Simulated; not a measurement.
# F5AuO2, LDA with spin-orbit coupling: a self-consistent calculation at fixed positions

Program: an electronic-structure code (development build), plane waves with its own PAW datasets. The cell is a crystal's, with a point defect. It was generated, and needn't be a real material.

## Input

Lengths are in Å, energies in eV and positions fractional. Keys for the starting density, mixing and convergence are left out.

```yaml
crystal:
  lattice:
    - [4.896358, 0.107054, 0.035607]
    - [-0.928725, 4.869287, 0.015925]
    - [-0.041587, -1.000582, 4.804279]
  atoms:
    - { symbol: F, position: [0.318677, 0.947495, 0.202094] }
    - { symbol: F, position: [0.701271, 0.057462, 0.812576] }
    - { symbol: Au, position: [0.00692, 0.00539, 0.00313] }
    - { symbol: F, position: [0.229043, 0.325939, 0.914119] }
    - { symbol: F, position: [0.780552, 0.67757, 0.089267] }
    - { symbol: O, position: [0.468329, 0.588537, 0.450912] }
    - { symbol: O, position: [0.538548, 0.435456, 0.550688] }
    - { symbol: F, position: [0.913086, 0.239614, 0.322706] }
kpoints:
  mp_grid: { grid: [4, 4, 4], shift: [0.0, 0.5, 0.5] }
magnetization:
  noncollinear: true
  spin_orbit: true
scf:
  occupations: { method: fermi_dirac }
hamiltonian:
  pseudopotentials: { kind: paw_fr }
  xc: lda
basis:
  ecutwfc: 420
```

## Result

- Free energy: -17964.2217 eV per cell, -2245.5277 eV per atom (its zero depends on the PAW datasets)
- Energy extrapolated to zero smearing: -17964.0969 eV per cell
- Valence electrons: 66
- k-points at the start of the run: 32
- Spin: spinor wavefunctions, with every site's spin moment under 0.01 μB

Electrons near each atom are the smooth valence density's integral over a sphere (radii in Å: F 0.96, Au 1.40, O 0.95). The spheres may overlap, only waves up to 11 Å⁻¹ are summed, and the values aren't ionic charges.

| Atom | Electrons |
|---|---|
| F 1 | 6.66 |
| F 2 | 6.69 |
| Au 3 | 18.71 |
| F 4 | 6.64 |
| F 5 | 6.62 |
| O 6 | 6.25 |
| O 7 | 6.24 |
| F 8 | 6.65 |

Long-wave Fourier components of the smooth valence density, as its integral over the cell times exp(-iG·r), in electrons:

| h k l | d, Å | Re | Im |
|---|---|---|---|
| 1 0 0 | 4.826 | 8.06 | 3.11 |
| 0 0 1 | 4.809 | 17.9 | -6.33 |
| 0 1 0 | 4.790 | 12.8 | -6.35 |
| 0 1 -1 | 3.793 | 14.7 | 2.37 |
| 1 -1 0 | 3.732 | 19.3 | 5.72 |
| 1 0 -1 | 3.476 | 21.1 | 2.61 |
| 1 0 1 | 3.341 | 16.3 | -5.72 |
| 1 -1 1 | 3.144 | 6.88 | 0.41 |
| 1 1 0 | 3.143 | 12.2 | -5.78 |
| 0 1 1 | 3.099 | 22.8 | 0.41 |
| 1 1 -1 | 2.842 | 9.58 | 4.48 |
| 1 -1 -1 | 2.785 | 15.7 | -4.71 |
| 1 1 1 | 2.461 | -20.5 | 0.67 |
| 2 0 0 | 2.413 | 1.80 | 4.47 |

A later search on this cell and these settings reached a lower state, so the state above isn't the ground state.
